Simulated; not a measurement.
# O16P4Sc4, r2SCAN: a self-consistent calculation at fixed positions

Program: an electronic-structure code (development build), plane waves with its own PAW datasets. The cell is disordered. It was generated, and needn't be a real material.

## Input

Lengths are in Å, energies in eV and positions fractional. Keys for the starting density, mixing and convergence are left out.

```yaml
crystal:
  lattice:
    - [6.989876, 0.543185, -0.67007]
    - [-1.672126, 6.691088, -0.470421]
    - [0.496793, 1.024724, 5.543834]
  atoms:
    - { symbol: O, position: [0.816965, 0.362382, 0.252901] }
    - { symbol: O, position: [0.083138, 0.43808, 0.272778] }
    - { symbol: O, position: [0.457936, 0.082955, 0.50372] }
    - { symbol: O, position: [0.041559, 0.324405, 0.691198] }
    - { symbol: O, position: [0.446238, 0.465367, 0.984421] }
    - { symbol: O, position: [0.921712, 0.486225, 0.500313] }
    - { symbol: O, position: [0.582632, 0.996571, 0.265297] }
    - { symbol: O, position: [0.197089, 0.352493, 0.0239] }
    - { symbol: O, position: [0.674395, 0.905734, 0.996707] }
    - { symbol: O, position: [0.493131, 0.415721, 0.682725] }
    - { symbol: O, position: [0.82273, 0.803305, 0.707993] }
    - { symbol: O, position: [0.514974, 0.717605, 0.863998] }
    - { symbol: O, position: [0.704315, 0.185427, 0.051213] }
    - { symbol: O, position: [0.759654, 0.986758, 0.490034] }
    - { symbol: O, position: [0.547063, 0.313694, 0.211377] }
    - { symbol: O, position: [0.249826, 0.624453, 0.026751] }
    - { symbol: P, position: [0.956059, 0.493284, 0.939555] }
    - { symbol: P, position: [0.013104, 0.783052, 0.127717] }
    - { symbol: P, position: [0.942973, 0.052166, 0.874304] }
    - { symbol: P, position: [0.707469, 0.254096, 0.599523] }
    - { symbol: Sc, position: [0.350123, 0.013905, 0.933357] }
    - { symbol: Sc, position: [0.113966, 0.088894, 0.409027] }
    - { symbol: Sc, position: [0.242113, 0.671597, 0.580874] }
    - { symbol: Sc, position: [0.652855, 0.651408, 0.345498] }
kpoints:
  mp_grid: { grid: [3, 3, 3], shift: [0.0, 0.5, 0.0] }
magnetization:
  spin_polarized: false
scf:
  occupations: { method: fermi_dirac }
  lower_state_search: "off"
hamiltonian:
  pseudopotentials: { kind: paw }
  xc: r2scan
basis:
  ecutwfc: 500
```

## Result

- Free energy: -20643.3624 eV per cell, -860.1401 eV per atom (its zero depends on the PAW datasets)
- Energy extrapolated to zero smearing: -20643.1263 eV per cell
- Valence electrons: 160
- k-points at the start of the run: 14
- Spin: not polarised

Electrons near each atom are the smooth valence density's integral over a sphere (radii in Å: O 0.95, P 1.39, Sc 1.40). The spheres may overlap, only waves up to 11 Å⁻¹ are summed, and the values aren't ionic charges.

| Atom | Electrons |
|---|---|
| O 1 | 5.53 |
| O 2 | 5.52 |
| O 3 | 5.52 |
| O 4 | 5.60 |
| O 5 | 5.35 |
| O 6 | 5.58 |
| O 7 | 5.45 |
| O 8 | 5.49 |
| O 9 | 5.49 |
| O 10 | 5.48 |
| O 11 | 5.45 |
| O 12 | 5.43 |
| O 13 | 5.43 |
| O 14 | 5.50 |
| O 15 | 5.43 |
| O 16 | 5.50 |
| P 17 | 4.55 |
| P 18 | 4.65 |
| P 19 | 4.57 |
| P 20 | 4.47 |
| Sc 21 | 9.23 |
| Sc 22 | 9.26 |
| Sc 23 | 9.23 |
| Sc 24 | 9.19 |

Long-wave Fourier components of the smooth valence density, as the integral over the cell of the density times exp(-iG·r), in electrons:

| h k l | d, Å | Re | Im |
|---|---|---|---|
| 1 0 0 | 6.952 | -6.93 | 5.46 |
| 0 1 0 | 6.798 | -5.10 | -6.30 |
| 0 0 1 | 5.637 | 1.62 | -5.75 |
| 1 -1 0 | 5.303 | -8.46 | 13.4 |
| 0 1 1 | 4.544 | -10.4 | 1.52 |
| 1 1 0 | 4.512 | -8.09 | 3.07 |
| 1 0 1 | 4.426 | -2.30 | -8.08 |
| 1 0 -1 | 4.332 | -20.9 | -7.26 |
| 0 1 -1 | 4.159 | 7.70 | -0.92 |
| 1 -1 -1 | 3.969 | 5.55 | 0.26 |
| 1 -1 1 | 3.764 | -5.69 | 12.8 |
| 1 1 1 | 3.657 | -0.01 | 12.2 |
| 2 0 0 | 3.476 | 0.22 | -12.3 |
| 1 1 -1 | 3.402 | 4.01 | 3.38 |

This state isn't known to be the ground state.
